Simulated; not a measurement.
# Be2Cd2Gd2S4, PBE: a self-consistent calculation at fixed positions

Program: an electronic-structure code (development build), plane waves with its own PAW datasets. The cell is a known structure type with other elements put in, at an estimated volume. It was generated, and needn't be a real material.

## Input

Lengths are in Å, energies in eV and positions fractional. Keys for the starting density, mixing and convergence are left out.

```yaml
crystal:
  lattice:
    - [0.0, 3.696913, 0.0]
    - [5.978918, -1.848456, 0.0]
    - [0.164914, 0.0, -8.82977]
  atoms:
    - { symbol: Be, position: [0.28313, 0.56626, 0.30409] }
    - { symbol: Be, position: [0.71687, 0.43374, 0.69591] }
    - { symbol: Cd, position: [0.0, 0.0, 0.5] }
    - { symbol: Cd, position: [0.0, 0.0, 0.0] }
    - { symbol: Gd, position: [0.63792, 0.27584, 0.0724] }
    - { symbol: Gd, position: [0.36208, 0.72416, 0.9276] }
    - { symbol: S, position: [0.9196, 0.8392, 0.2559] }
    - { symbol: S, position: [0.0804, 0.1608, 0.7441] }
    - { symbol: S, position: [0.3567, 0.7134, 0.5534] }
    - { symbol: S, position: [0.6433, 0.2866, 0.4466] }
kpoints:
  mp_grid: { grid: [5, 3, 2], shift: [0.0, 0.0, 0.0] }
magnetization:
  spin_polarized: false
scf:
  occupations: { method: fermi_dirac }
  lower_state_search: "off"
hamiltonian:
  pseudopotentials: { kind: paw }
  xc: pbe
basis:
  ecutwfc: 420
```

## Result

- Free energy: -38950.9747 eV per cell, -3895.0975 eV per atom (its zero depends on the PAW datasets)
- Energy extrapolated to zero smearing: -38950.1270 eV per cell
- Valence electrons: 104
- k-points at the start of the run: 16
- Spin: not polarised

Electrons near each atom are the smooth valence density's integral over a sphere (radii in Å: Be 1.31, Cd 1.40, Gd 1.40, S 1.32). The spheres may overlap, only waves up to 11 Å⁻¹ are summed, and the values aren't ionic charges.

| Atom | Electrons |
|---|---|
| Be 1 | 1.38 |
| Be 2 | 1.38 |
| Cd 3 | 19.04 |
| Cd 4 | 19.47 |
| Gd 5 | 16.05 |
| Gd 6 | 16.05 |
| S 7 | 5.36 |
| S 8 | 5.36 |
| S 9 | 5.30 |
| S 10 | 5.30 |

Long-wave Fourier components of the smooth valence density, as its integral over the cell times exp(-iG·r), in electrons:

| h k l | d, Å | Re | Im |
|---|---|---|---|
| 0 0 1 | 8.830 | 18.0 | 0.00 |
| 0 1 0 | 5.978 | 31.0 | 0.00 |
| 0 1 1 | 4.994 | -8.53 | 0.00 |
| 0 1 -1 | 4.908 | 5.16 | 0.00 |
| 0 0 2 | 4.415 | 46.1 | 0.00 |
| 0 1 2 | 3.583 | 8.38 | 0.00 |
| 1 0 0 | 3.532 | 15.5 | 0.00 |
| 1 -1 0 | 3.532 | 15.5 | 0.00 |
| 0 1 -2 | 3.520 | 38.8 | 0.00 |
| 1 -1 -1 | 3.286 | 1.12 | 0.00 |
| 1 0 1 | 3.286 | 1.12 | 0.00 |
| 1 0 -1 | 3.273 | -20.5 | 0.00 |
| 1 -1 1 | 3.273 | -20.5 | 0.00 |
| 0 2 0 | 2.989 | 0.60 | 0.00 |

This state isn't known to be the ground state.
